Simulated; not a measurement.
# InAg2Sc, PBE: a self-consistent calculation at fixed positions

Program: an electronic-structure code (development build), plane waves with its own PAW datasets. The cell is a known structure type with other elements put in, then strained and with its atoms displaced. It was generated, and needn't be a real material.

## Input

Lengths are in Å, energies in eV and positions fractional. Keys for the starting density, mixing and convergence are left out.

```yaml
crystal:
  lattice:
    - [-0.009128, 3.405033, 3.461393]
    - [3.306511, 0.11071, 3.341555]
    - [3.411206, 3.38989, 0.006016]
  atoms:
    - { symbol: In, position: [0.999719, 0.960053, 0.994409] }
    - { symbol: Ag, position: [0.221406, 0.277812, 0.256612] }
    - { symbol: Ag, position: [0.750873, 0.73544, 0.764369] }
    - { symbol: Sc, position: [0.496749, 0.522888, 0.516806] }
kpoints:
  mp_grid: { grid: [5, 5, 5], shift: [0.0, 0.0, 0.5] }
magnetization:
  spin_polarized: false
scf:
  occupations: { method: fermi_dirac }
  lower_state_search: "off"
hamiltonian:
  pseudopotentials: { kind: paw }
  xc: pbe
basis:
  ecutwfc: 420
```

## Result

- Free energy: -22915.6665 eV per cell, -5728.9166 eV per atom (its zero depends on the PAW datasets)
- Energy extrapolated to zero smearing: -22915.6406 eV per cell
- Valence electrons: 62
- k-points at the start of the run: 63
- Spin: not polarised

Electrons near each atom are the smooth valence density's integral over a sphere (radii in Å: In 1.40, Ag 1.40, Sc 1.40). The spheres may overlap, only waves up to 11 Å⁻¹ are summed, and the values aren't ionic charges.

| Atom | Electrons |
|---|---|
| In 1 | 11.60 |
| Ag 2 | 18.21 |
| Ag 3 | 18.17 |
| Sc 4 | 9.52 |

Long-wave Fourier components of the smooth valence density, as the integral over the cell of the density times exp(-iG·r), in electrons:

| h k l | d, Å | Re | Im |
|---|---|---|---|
| 1 0 0 | 3.942 | 4.32 | 0.10 |
| 1 1 1 | 3.930 | 1.89 | 4.37 |
| 0 0 1 | 3.919 | 2.34 | 1.09 |
| 0 1 0 | 3.760 | -2.50 | 3.47 |
| 1 1 0 | 3.395 | -12.4 | -0.02 |
| 0 1 1 | 3.361 | -12.3 | 3.54 |
| 1 0 1 | 3.339 | -11.9 | -0.87 |
| 1 0 -1 | 2.431 | 31.8 | 3.63 |
| 2 1 1 | 2.427 | 31.7 | 2.06 |
| 1 1 2 | 2.405 | 31.1 | -1.56 |
| 1 2 1 | 2.348 | 29.6 | -0.07 |
| 0 1 -1 | 2.337 | 30.4 | 1.53 |
| 1 -1 0 | 2.335 | 29.9 | 1.90 |
| 2 1 0 | 2.078 | -0.36 | 1.59 |

This state isn't known to be the ground state.
